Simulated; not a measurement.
# Nd2O2, PBEsol +U: a self-consistent calculation at fixed positions

Program: an electronic-structure code (development build), plane waves with its own PAW datasets. The cell is a known structure type with other elements put in, at an estimated volume. It was generated, and needn't be a real material.

## Input

Lengths are in Å, energies in eV and positions fractional. Keys for the starting density, mixing and convergence are left out.

```yaml
crystal:
  lattice:
    - [5.19951325, 2.59975663, 2.59975663]
    - [2.59975663, 5.19951325, 2.59975663]
    - [2.59975663, 2.59975663, 5.19951325]
  symmetry: { detect: false, time_reversal: true }
  atoms:
    - { symbol: Nd, position: [0.0, 0.0, 0.0], spin: 4.0 }
    - { symbol: Nd, position: [0.5, 0.5, 0.5], spin: 4.0 }
    - { symbol: O, position: [0.25, 0.25, 0.25] }
    - { symbol: O, position: [0.75, 0.75, 0.75] }
kpoints:
  mp_grid: { grid: [6, 6, 6], shift: [0.5, 0.5, 0.5] }
magnetization:
  spin_polarized: true
scf:
  occupations: { method: fermi_dirac, width: 0.017 }
hamiltonian:
  pseudopotentials: { kind: paw }
  xc: pbesol
  hubbard:
    projectors: all-electron-ortho-atomic
    sites: [{ species: Nd, l: f, u_eff: 2.85 }]
basis:
  ecutwfc: 420
```

## Result

- Free energy: -15597.8290 eV per cell, -3899.4572 eV per atom (its zero depends on the PAW datasets)
- Energy extrapolated to zero smearing: -15597.8271 eV per cell
- Valence electrons: 40
- k-points at the start of the run: 108
- Spin: collinear
- Total spin moment of the cell: about 7.1 μB

Electrons near each atom are the smooth valence density's integral over a sphere (radii in Å: Nd 1.40, O 0.95). The spheres may overlap, only waves up to 11 Å⁻¹ are summed, and the values aren't ionic charges. The spin moments are the program's own, from other spheres that don't overlap.

| Atom | Electrons | Spin moment, μB |
|---|---|---|
| Nd 1 | 11.56 | 3.20 |
| Nd 2 | 11.59 | 3.28 |
| O 3 | 5.57 | -0.04 |
| O 4 | 5.57 | -0.04 |

Long-wave Fourier components of the smooth valence density, as its integral over the cell times exp(-iG·r), in electrons:

| h k l | d, Å | Re | Im |
|---|---|---|---|
| 1 0 0 | 3.135 | -0.05 | 0.00 |
| 0 0 1 | 3.135 | -0.05 | 0.00 |
| 0 1 0 | 3.135 | -0.05 | 0.00 |
| 2 2 2 | 3.002 | 4.23 | 0.00 |
| 0 1 1 | 3.002 | 4.23 | 0.00 |
| 1 1 0 | 3.002 | 4.23 | 0.00 |
| 1 0 1 | 3.002 | 4.23 | 0.00 |
| 1 2 1 | 2.600 | 18.9 | 0.00 |
| 2 1 1 | 2.600 | 18.9 | 0.00 |
| 1 1 2 | 2.600 | 18.9 | 0.00 |
| 3 3 3 | 2.001 | -0.03 | 0.00 |
| 2 3 2 | 2.001 | -0.04 | 0.00 |
| 3 2 2 | 2.001 | -0.04 | 0.00 |
| 2 2 3 | 2.001 | -0.04 | 0.00 |

A later search on this cell and these settings reached a lower state, so the state above isn't the ground state. An open f shell has many self-consistent states, and a run often ends in a higher one.
